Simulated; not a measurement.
# Cd6As4, a composed functional: a self-consistent calculation at fixed positions

Program: an electronic-structure code (development build), plane waves with its own PAW datasets. The cell is a known structure type with other elements put in, then strained and with its atoms displaced. It was generated, and needn't be a real material.

## Input

Lengths are in Å, energies in eV and positions fractional. Keys for the starting density, mixing and convergence are left out.

```yaml
crystal:
  lattice:
    - [6.500144, 0.187527, -0.020658]
    - [0.187527, 6.258319, -0.109897]
    - [-0.020658, -0.109897, 6.44841]
  atoms:
    - { symbol: Cd, position: [0.971258, 0.483066, 0.49133] }
    - { symbol: Cd, position: [0.998215, 0.504818, 0.054839] }
    - { symbol: Cd, position: [0.48164, 0.991901, 0.543776] }
    - { symbol: Cd, position: [0.980125, 0.996675, 0.522199] }
    - { symbol: Cd, position: [0.5461, 0.947403, 0.009173] }
    - { symbol: Cd, position: [0.497106, 0.537505, 0.030068] }
    - { symbol: As, position: [0.262076, 0.287976, 0.237568] }
    - { symbol: As, position: [0.265625, 0.748992, 0.784256] }
    - { symbol: As, position: [0.772111, 0.750288, 0.256706] }
    - { symbol: As, position: [0.720478, 0.184729, 0.762844] }
kpoints:
  mp_grid: { grid: [2, 2, 2], shift: [0, 0, 0] }
magnetization:
  spin_polarized: false
scf:
  occupations: { method: cold, width: 0.0119 }
hamiltonian:
  pseudopotentials: { kind: paw }
  xc:
    exchange: pbe
    correlation: pbe
    exx: { coeff: 0.15, omega: 0.165 }
basis:
  ecutwfc: 420
```

## Result

The hybrid ran on the mesh above. Its free energy and density were then corrected to a 3×3×3 mesh, by adding the change that a PBE run showed between the two meshes.

- Free energy: -68964.3361 eV per cell, -6896.4336 eV per atom (its zero depends on the PAW datasets)
- Valence electrons: 180
- k-points at the start of the run: 8
- Spin: not polarised

Electrons near each atom are the smooth valence density's integral over a sphere (radii in Å: Cd 1.40, As 1.40). The spheres may overlap, only waves up to 11 Å⁻¹ are summed, and the values aren't ionic charges.

| Atom | Electrons |
|---|---|
| Cd 1 | 18.70 |
| Cd 2 | 18.88 |
| Cd 3 | 18.78 |
| Cd 4 | 18.73 |
| Cd 5 | 18.92 |
| Cd 6 | 18.85 |
| As 7 | 14.06 |
| As 8 | 14.06 |
| As 9 | 14.33 |
| As 10 | 14.18 |

Long-wave Fourier components of the smooth valence density, as its integral over the cell times exp(-iG·r), in electrons:

| h k l | d, Å | Re | Im |
|---|---|---|---|
| 1 0 0 | 6.492 | -2.59 | 8.09 |
| 0 0 1 | 6.445 | 3.99 | -4.35 |
| 0 1 0 | 6.248 | 1.74 | 11.4 |
| 1 1 0 | 4.639 | -34.1 | 2.56 |
| 1 0 -1 | 4.585 | -34.1 | 7.20 |
| 0 1 -1 | 4.565 | -31.6 | -12.7 |
| 1 0 1 | 4.563 | -32.9 | -10.7 |
| 0 1 1 | 4.411 | -30.3 | 33.3 |
| 1 -1 0 | 4.375 | -29.7 | 16.7 |
| 1 1 -1 | 3.818 | 2.73 | -43.9 |
| 1 1 1 | 3.715 | 1.33 | 46.0 |
| 1 -1 1 | 3.655 | -2.73 | -29.5 |
| 1 -1 -1 | 3.586 | 2.09 | 54.8 |
| 2 0 0 | 3.246 | 39.8 | 7.52 |

This state isn't known to be the ground state.
